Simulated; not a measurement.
# RbO3Cl, a composed functional: a self-consistent calculation at fixed positions

Program: an electronic-structure code (development build), plane waves with its own PAW datasets. The cell is strained, with displaced atoms. It was generated, and needn't be a real material.

## Input

Lengths are in Å, energies in eV and positions fractional. Keys for the starting density, mixing and convergence are left out.

```yaml
crystal:
  lattice:
    - [3.111261, 1.799656, 2.78327]
    - [-3.115096, 1.796433, 2.789639]
    - [-0.004709, -3.600176, 2.789093]
  atoms:
    - { symbol: Rb, position: [0.010792, 0.981524, 0.013569] }
    - { symbol: O, position: [0.533889, 0.130658, 0.524124] }
    - { symbol: O, position: [0.529115, 0.548228, 0.136848] }
    - { symbol: O, position: [0.119373, 0.501815, 0.517135] }
    - { symbol: Cl, position: [0.50324, 0.473842, 0.461378] }
kpoints:
  mp_grid: { grid: [4, 4, 4], shift: [0.5, 0.5, 0.0] }
magnetization:
  spin_polarized: false
scf:
  occupations: { method: fermi_dirac }
  lower_state_search: "off"
hamiltonian:
  pseudopotentials: { kind: paw }
  xc: { exchange: rpw86, correlation: none }
basis:
  ecutwfc: 420
```

## Result

- Free energy: -6022.9807 eV per cell, -1204.5961 eV per atom (its zero depends on the PAW datasets)
- Energy extrapolated to zero smearing: -6022.9807 eV per cell
- Valence electrons: 34
- k-points at the start of the run: 32
- Spin: not polarised

Electrons near each atom are the smooth valence density's integral over a sphere (radii in Å: Rb 1.40, O 0.95, Cl 1.28). The spheres may overlap, only waves up to 11 Å⁻¹ are summed, and the values aren't ionic charges.

| Atom | Electrons |
|---|---|
| Rb 1 | 7.42 |
| O 2 | 5.72 |
| O 3 | 5.83 |
| O 4 | 5.55 |
| Cl 5 | 7.84 |

Long-wave Fourier components of the smooth valence density, as the integral over the cell of the density times exp(-iG·r), in electrons:

| h k l | d, Å | Re | Im |
|---|---|---|---|
| 0 0 1 | 4.537 | -5.62 | -4.23 |
| 0 1 0 | 4.534 | -5.35 | -2.28 |
| 1 0 0 | 4.529 | -5.02 | -1.87 |
| 0 1 1 | 3.309 | 8.06 | 9.07 |
| 1 1 0 | 3.304 | 6.42 | 5.80 |
| 1 0 1 | 3.302 | 6.93 | 5.96 |
| 1 0 -1 | 3.117 | 4.81 | -1.15 |
| 0 1 -1 | 3.114 | 4.55 | 1.48 |
| 1 -1 0 | 3.113 | 4.86 | -0.36 |
| 1 1 1 | 2.787 | 6.37 | -12.3 |
| 1 -1 -1 | 2.569 | 9.24 | 4.31 |
| 1 1 -1 | 2.568 | 10.1 | -3.31 |
| 1 -1 1 | 2.565 | 9.76 | -4.85 |
| 0 0 2 | 2.269 | 10.3 | -4.96 |

This state isn't known to be the ground state.
